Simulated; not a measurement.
# Li2TaO6, a composed functional: a self-consistent calculation at fixed positions

Program: an electronic-structure code (development build), plane waves with its own PAW datasets. The cell is a crystal's, with a point defect. It was generated, and needn't be a real material.

## Input

Lengths are in Å, energies in eV and positions fractional. Keys for the starting density, mixing and convergence are left out.

```yaml
crystal:
  lattice:
    - [2.633287, 4.504378, -0.000281]
    - [-2.555043, 4.459204, -0.035187]
    - [0.005035, -3.006114, 4.609523]
  atoms:
    - { symbol: Li, position: [0.278482, 0.282222, 0.829498] }
    - { symbol: Li, position: [0.846171, 0.748334, 0.365477] }
    - { symbol: Ta, position: [0.481566, 0.474981, 0.456086] }
    - { symbol: O, position: [0.092683, 0.332717, 0.162295] }
    - { symbol: O, position: [0.704287, 0.139435, 0.216394] }
    - { symbol: O, position: [0.388544, 0.707922, 0.19749] }
    - { symbol: O, position: [0.206291, 0.866556, 0.687255] }
    - { symbol: O, position: [0.859804, 0.627061, 0.696083] }
    - { symbol: O, position: [0.631032, 0.233885, 0.703096] }
kpoints:
  mp_grid: { grid: [4, 4, 4], shift: [0.0, 0.5, 0.0] }
magnetization:
  spin_polarized: false
scf:
  occupations: { method: fermi_dirac, width: 0.0128 }
  lower_state_search: "off"
hamiltonian:
  pseudopotentials: { kind: paw }
  xc: { exchange: r2scan, correlation: pbe }
basis:
  ecutwfc: 500
```

## Result

- Free energy: -13755.2060 eV per cell, -1528.3562 eV per atom (its zero depends on the PAW datasets)
- Energy extrapolated to zero smearing: -13755.2013 eV per cell
- Valence electrons: 55
- k-points at the start of the run: 32
- Spin: not polarised

Electrons near each atom are the smooth valence density's integral over a sphere (radii in Å: Li 1.40, Ta 1.40, O 0.95). The spheres may overlap, only waves up to 11 Å⁻¹ are summed, and the values aren't ionic charges.

| Atom | Electrons |
|---|---|
| Li 1 | 2.99 |
| Li 2 | 3.31 |
| Ta 3 | 11.99 |
| O 4 | 5.41 |
| O 5 | 5.60 |
| O 6 | 5.44 |
| O 7 | 5.49 |
| O 8 | 5.44 |
| O 9 | 5.53 |

Long-wave Fourier components of the smooth valence density, as its integral over the cell times exp(-iG·r), in electrons:

| h k l | d, Å | Re | Im |
|---|---|---|---|
| 0 0 1 | 4.597 | -8.88 | -1.92 |
| 1 0 0 | 4.309 | -7.72 | 0.27 |
| 1 1 -1 | 4.272 | -8.39 | -1.18 |
| 0 1 0 | 4.221 | -9.16 | -2.38 |
| 0 1 -1 | 3.770 | 8.04 | -6.10 |
| 1 0 -1 | 3.769 | 7.25 | -6.57 |
| 1 1 0 | 3.744 | 9.24 | 4.26 |
| 1 0 1 | 2.753 | 4.42 | -0.25 |
| 1 1 -2 | 2.743 | 4.83 | 0.62 |
| 0 1 1 | 2.706 | 2.70 | -1.67 |
| 2 1 -1 | 2.609 | -1.25 | -1.46 |
| 1 -1 0 | 2.594 | -1.47 | -1.76 |
| 1 2 -1 | 2.569 | -3.77 | 1.27 |
| 0 1 -2 | 2.362 | -4.16 | 2.27 |

This state isn't known to be the ground state.
